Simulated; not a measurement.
# TiPbO3, r2SCAN +U: a self-consistent calculation at fixed positions

Program: an electronic-structure code (development build), plane waves with its own PAW datasets. The cell is strained, with displaced atoms. It was generated, and needn't be a real material.

## Input

Lengths are in Å, energies in eV and positions fractional. Keys for the starting density, mixing and convergence are left out.

```yaml
crystal:
  lattice:
    - [3.734617, 0.078984, -0.052565]
    - [0.078984, 3.986005, -0.025435]
    - [-0.055944, -0.027069, 4.258645]
  atoms:
    - { symbol: Ti, position: [0.99483, 0.002868, 0.034234] }
    - { symbol: Pb, position: [0.506005, 0.500878, 0.505808] }
    - { symbol: O, position: [0.999219, 0.005402, 0.607152] }
    - { symbol: O, position: [0.500326, 0.002903, 0.115937] }
    - { symbol: O, position: [0.994474, 0.497507, 0.108559] }
kpoints:
  mp_grid: { grid: [5, 5, 4], shift: [0.5, 0.0, 0.0] }
magnetization:
  spin_polarized: true
scf:
  occupations: { method: fermi_dirac }
hamiltonian:
  pseudopotentials: { kind: paw }
  xc: r2scan
  hubbard: { projectors: atomic, sites: [{ species: Ti, l: d, u_eff: 1.19 }] }
basis:
  ecutwfc: 500
```

## Result

- Free energy: -16134.3789 eV per cell, -3226.8758 eV per atom (its zero depends on the PAW datasets)
- Energy extrapolated to zero smearing: -16134.3789 eV per cell
- Valence electrons: 44
- k-points at the start of the run: 51
- Spin: collinear, with every site's spin moment under 0.01 μB

Electrons near each atom are the smooth valence density's integral over a sphere (radii in Å: Ti 1.40, Pb 1.40, O 0.95). The spheres may overlap, only waves up to 11 Å⁻¹ are summed, and the values aren't ionic charges.

| Atom | Electrons |
|---|---|
| Ti 1 | 11.96 |
| Pb 2 | 11.81 |
| O 3 | 5.71 |
| O 4 | 5.79 |
| O 5 | 5.72 |

Eigenvalues of the Hubbard occupation matrices (spin up; spin down):

- Ti 1 3d: 0.29 0.30 0.34 0.44 0.47; 0.29 0.30 0.34 0.44 0.47

Long-wave Fourier components of the smooth valence density, as the integral over the cell of the density times exp(-iG·r), in electrons:

| h k l | d, Å | Re | Im |
|---|---|---|---|
| 0 0 1 | 4.257 | 2.80 | -5.03 |
| 0 1 0 | 3.983 | 4.32 | -0.46 |
| 1 0 0 | 3.731 | 4.30 | 0.82 |
| 0 1 -1 | 2.926 | 10.5 | -1.03 |
| 0 1 1 | 2.892 | 10.3 | 0.68 |
| 1 0 -1 | 2.844 | 10.3 | -1.10 |
| 1 1 0 | 2.780 | 9.24 | -0.46 |
| 1 0 1 | 2.769 | 10.3 | 1.20 |
| 1 -1 0 | 2.670 | 8.85 | 0.14 |
| 1 1 -1 | 2.358 | -8.58 | -5.88 |
| 1 1 1 | 2.298 | -8.23 | 6.32 |
| 1 -1 -1 | 2.273 | -8.03 | -5.71 |
| 1 -1 1 | 2.250 | -8.11 | 6.11 |
| 0 0 2 | 2.129 | 11.2 | -12.3 |

This state isn't known to be the ground state.
